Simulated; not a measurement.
# Ga9Ru3Eu3, r2SCAN: a self-consistent calculation at fixed positions

Program: an electronic-structure code (development build), plane waves with its own PAW datasets. The cell is a known structure type with other elements put in, then strained and with its atoms displaced. It was generated, and needn't be a real material.

## Input

Lengths are in Å, energies in eV and positions fractional. Keys for the starting density, mixing and convergence are left out.

```yaml
crystal:
  lattice:
    - [6.618944, 0.117573, 0.003344]
    - [0.117573, 6.585737, 0.023237]
    - [0.003344, 0.023237, 6.760259]
  atoms:
    - { symbol: Ga, position: [0.51363, 0.508389, 0.490313] }
    - { symbol: Ga, position: [0.200685, 0.212208, 0.233795] }
    - { symbol: Ga, position: [0.7966, 0.191834, 0.197877] }
    - { symbol: Ga, position: [0.781884, 0.793356, 0.201832] }
    - { symbol: Ga, position: [0.210753, 0.769039, 0.220224] }
    - { symbol: Ga, position: [0.207602, 0.793217, 0.802086] }
    - { symbol: Ga, position: [0.808774, 0.796157, 0.795515] }
    - { symbol: Ga, position: [0.780057, 0.215043, 0.794755] }
    - { symbol: Ga, position: [0.203839, 0.216855, 0.791762] }
    - { symbol: Ru, position: [0.481366, 0.014134, 0.991261] }
    - { symbol: Ru, position: [0.008701, 0.507314, 0.001515] }
    - { symbol: Ru, position: [0.010155, 0.993308, 0.510708] }
    - { symbol: Eu, position: [0.00607, 0.494121, 0.496832] }
    - { symbol: Eu, position: [0.501909, 0.01031, 0.504895] }
    - { symbol: Eu, position: [0.505424, 0.491929, 0.992646] }
kpoints:
  mp_grid: { grid: [3, 3, 3], shift: [0.5, 0.5, 0.5] }
magnetization:
  spin_polarized: false
scf:
  occupations: { method: fermi_dirac }
  lower_state_search: standard
hamiltonian:
  pseudopotentials: { kind: paw }
  xc: r2scan
basis:
  ecutwfc: 500
```

## Result

- Free energy: -78110.2491 eV per cell, -5207.3499 eV per atom (its zero depends on the PAW datasets)
- Energy extrapolated to zero smearing: -78110.0140 eV per cell
- Valence electrons: 216
- k-points at the start of the run: 14
- Spin: not polarised

Electrons near each atom are the smooth valence density's integral over a sphere (radii in Å: Ga 1.40, Ru 1.40, Eu 1.40). The spheres may overlap, only waves up to 11 Å⁻¹ are summed, and the values aren't ionic charges.

| Atom | Electrons |
|---|---|
| Ga 1 | 11.77 |
| Ga 2 | 12.08 |
| Ga 3 | 12.06 |
| Ga 4 | 12.04 |
| Ga 5 | 12.03 |
| Ga 6 | 12.11 |
| Ga 7 | 12.10 |
| Ga 8 | 12.08 |
| Ga 9 | 12.11 |
| Ru 10 | 15.01 |
| Ru 11 | 15.04 |
| Ru 12 | 15.00 |
| Eu 13 | 14.75 |
| Eu 14 | 14.74 |
| Eu 15 | 14.73 |

Long-wave Fourier components of the smooth valence density, as its integral over the cell times exp(-iG·r), in electrons:

| h k l | d, Å | Re | Im |
|---|---|---|---|
| 0 0 1 | 6.760 | 12.1 | 1.21 |
| 1 0 0 | 6.616 | 13.2 | -2.18 |
| 0 1 0 | 6.582 | 11.0 | -1.44 |
| 1 1 0 | 4.752 | -8.81 | 3.61 |
| 0 1 1 | 4.732 | -8.19 | 2.74 |
| 1 0 1 | 4.730 | -9.52 | 1.67 |
| 1 0 -1 | 4.726 | -8.55 | 1.78 |
| 0 1 -1 | 4.700 | -10.5 | -1.95 |
| 1 -1 0 | 4.585 | -9.34 | -1.96 |
| 1 1 1 | 3.898 | -7.87 | 4.61 |
| 1 1 -1 | 3.877 | -6.90 | 2.81 |
| 1 -1 -1 | 3.802 | -15.6 | -0.43 |
| 1 -1 1 | 3.787 | -5.49 | -1.43 |
| 0 0 2 | 3.380 | 6.68 | 5.73 |

This state isn't known to be the ground state.
